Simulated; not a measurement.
# FeCl2F2H4, a composed functional: a self-consistent calculation at fixed positions

Program: an electronic-structure code (development build), plane waves with its own PAW datasets. The cell is a known structure type with other elements put in, at an estimated volume. It was generated, and needn't be a real material.

## Input

Lengths are in Å, energies in eV and positions fractional. Keys for the starting density, mixing and convergence are left out.

```yaml
crystal:
  lattice:
    - [3.799222, 4.415465, 0.0]
    - [3.799222, -4.415465, 0.0]
    - [0.534608, 0.0, -3.719157]
  atoms:
    - { symbol: Fe, position: [0.0, 0.0, 0.0] }
    - { symbol: Cl, position: [0.23866, 0.23866, 0.44156] }
    - { symbol: Cl, position: [0.76134, 0.76134, 0.55844] }
    - { symbol: F, position: [0.24273, 0.75727, 0.0] }
    - { symbol: F, position: [0.75727, 0.24273, 0.0] }
    - { symbol: H, position: [0.4224, 0.7704, 0.901] }
    - { symbol: H, position: [0.2296, 0.5776, 0.099] }
    - { symbol: H, position: [0.5776, 0.2296, 0.099] }
    - { symbol: H, position: [0.7704, 0.4224, 0.901] }
kpoints:
  mp_grid: { grid: [3, 3, 5], shift: [0.5, 0.5, 0.5] }
magnetization:
  spin_polarized: false
scf:
  occupations: { method: fermi_dirac }
  lower_state_search: "off"
hamiltonian:
  pseudopotentials: { kind: paw }
  xc:
    exchange: { pbe: { weight: 1.0, kappa: 0.669, mu: 0.2249 } }
    correlation: pbe
basis:
  ecutwfc: 420
```

## Result

- Free energy: -8312.2400 eV per cell, -923.5822 eV per atom (its zero depends on the PAW datasets)
- Energy extrapolated to zero smearing: -8312.1256 eV per cell
- Valence electrons: 48
- k-points at the start of the run: 16
- Spin: not polarised

Electrons near each atom are the smooth valence density's integral over a sphere (radii in Å: Fe 1.40, Cl 1.28, F 0.96, H 0.66). The spheres may overlap, only waves up to 11 Å⁻¹ are summed, and the values aren't ionic charges.

| Atom | Electrons |
|---|---|
| Fe 1 | 15.29 |
| Cl 2 | 6.14 |
| Cl 3 | 6.14 |
| F 4 | 6.82 |
| F 5 | 6.82 |
| H 6 | 0.76 |
| H 7 | 0.76 |
| H 8 | 0.76 |
| H 9 | 0.76 |

Long-wave Fourier components of the smooth valence density, as its integral over the cell times exp(-iG·r), in electrons:

| h k l | d, Å | Re | Im |
|---|---|---|---|
| 0 1 0 | 5.726 | 14.6 | 0.00 |
| 1 0 0 | 5.726 | 14.6 | 0.00 |
| 1 -1 0 | 4.415 | 10.1 | 0.00 |
| 1 1 0 | 3.761 | 16.3 | 0.00 |
| 0 0 1 | 3.719 | 17.8 | 0.00 |
| 0 1 1 | 3.286 | 8.21 | 0.00 |
| 1 0 1 | 3.286 | 8.21 | 0.00 |
| 0 1 -1 | 2.975 | 13.6 | 0.00 |
| 1 0 -1 | 2.975 | 13.6 | 0.00 |
| 0 2 0 | 2.863 | -5.96 | 0.00 |
| 2 0 0 | 2.863 | -5.96 | 0.00 |
| 1 1 1 | 2.855 | 28.6 | 0.00 |
| 1 -1 1 | 2.845 | -5.93 | 0.00 |
| 1 -1 -1 | 2.845 | -5.93 | 0.00 |

This state isn't known to be the ground state.
